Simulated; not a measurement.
# F6CrHg, PBE: a self-consistent calculation at fixed positions

Program: an electronic-structure code (development build), plane waves with its own PAW datasets. The cell is a slab in vacuum. It was generated, and needn't be a real material.

## Input

Lengths are in Å, energies in eV and positions fractional. Keys for the starting density, mixing and convergence are left out.

```yaml
crystal:
  lattice:
    - [5.383739, 0.0, 0.0]
    - [2.757191, 4.52468, 0.0]
    - [0.0, 0.0, 17.111022]
  atoms:
    - { symbol: F, position: [0.483133, 0.216966, 0.113934] }
    - { symbol: F, position: [0.905833, 0.50826, 0.130154] }
    - { symbol: F, position: [0.187002, 0.949956, 0.12856] }
    - { symbol: F, position: [0.91433, 0.212689, 0.234481] }
    - { symbol: F, position: [0.507295, 0.923181, 0.253172] }
    - { symbol: F, position: [0.237699, 0.510714, 0.239349] }
    - { symbol: Cr, position: [0.257827, 0.164377, 0.179387] }
    - { symbol: Hg, position: [0.593773, 0.516517, 0.034487] }
kpoints:
  mp_grid: { grid: [4, 4, 1], shift: [0.5, 0.5, 0.0] }
magnetization:
  spin_polarized: false
scf:
  occupations: { method: cold, width: 0.2957 }
  lower_state_search: "off"
hamiltonian:
  pseudopotentials: { kind: paw }
  xc: pbe
basis:
  ecutwfc: 420
```

## Result

- Free energy: -22037.1128 eV per cell, -2754.6391 eV per atom (its zero depends on the PAW datasets)
- Energy extrapolated to zero smearing: -22037.0671 eV per cell
- Valence electrons: 76
- k-points at the start of the run: 8
- Spin: not polarised

Electrons near each atom are the smooth valence density's integral over a sphere (radii in Å: F 0.96, Cr 1.40, Hg 1.40). The spheres may overlap, only waves up to 11 Å⁻¹ are summed, and the values aren't ionic charges.

| Atom | Electrons |
|---|---|
| F 1 | 6.68 |
| F 2 | 6.62 |
| F 3 | 6.74 |
| F 4 | 6.55 |
| F 5 | 6.57 |
| F 6 | 6.53 |
| Cr 7 | 15.22 |
| Hg 8 | 18.36 |

Long-wave Fourier components of the smooth valence density, as its integral over the cell times exp(-iG·r), in electrons:

| h k l | d, Å | Re | Im |
|---|---|---|---|
| 0 0 1 | 17.111 | 40.7 | -52.2 |
| 0 0 2 | 8.556 | -11.4 | -40.1 |
| 0 0 3 | 5.704 | -14.2 | -2.25 |
| 1 1 0 | 4.656 | -2.10 | -18.3 |
| 1 0 0 | 4.597 | -12.7 | -7.84 |
| 0 1 0 | 4.525 | -8.62 | -14.5 |
| 1 1 1 | 4.493 | -3.60 | -3.30 |
| 1 1 -1 | 4.493 | 15.4 | -22.8 |
| 1 0 1 | 4.440 | -24.6 | 3.84 |
| 1 0 -1 | 4.440 | 0.93 | -0.42 |
| 0 1 1 | 4.374 | -25.7 | -8.96 |
| 0 1 -1 | 4.374 | 0.73 | -3.19 |
| 0 0 4 | 4.278 | 7.53 | 1.92 |
| 1 1 2 | 4.090 | 7.93 | 0.83 |

This state isn't known to be the ground state.
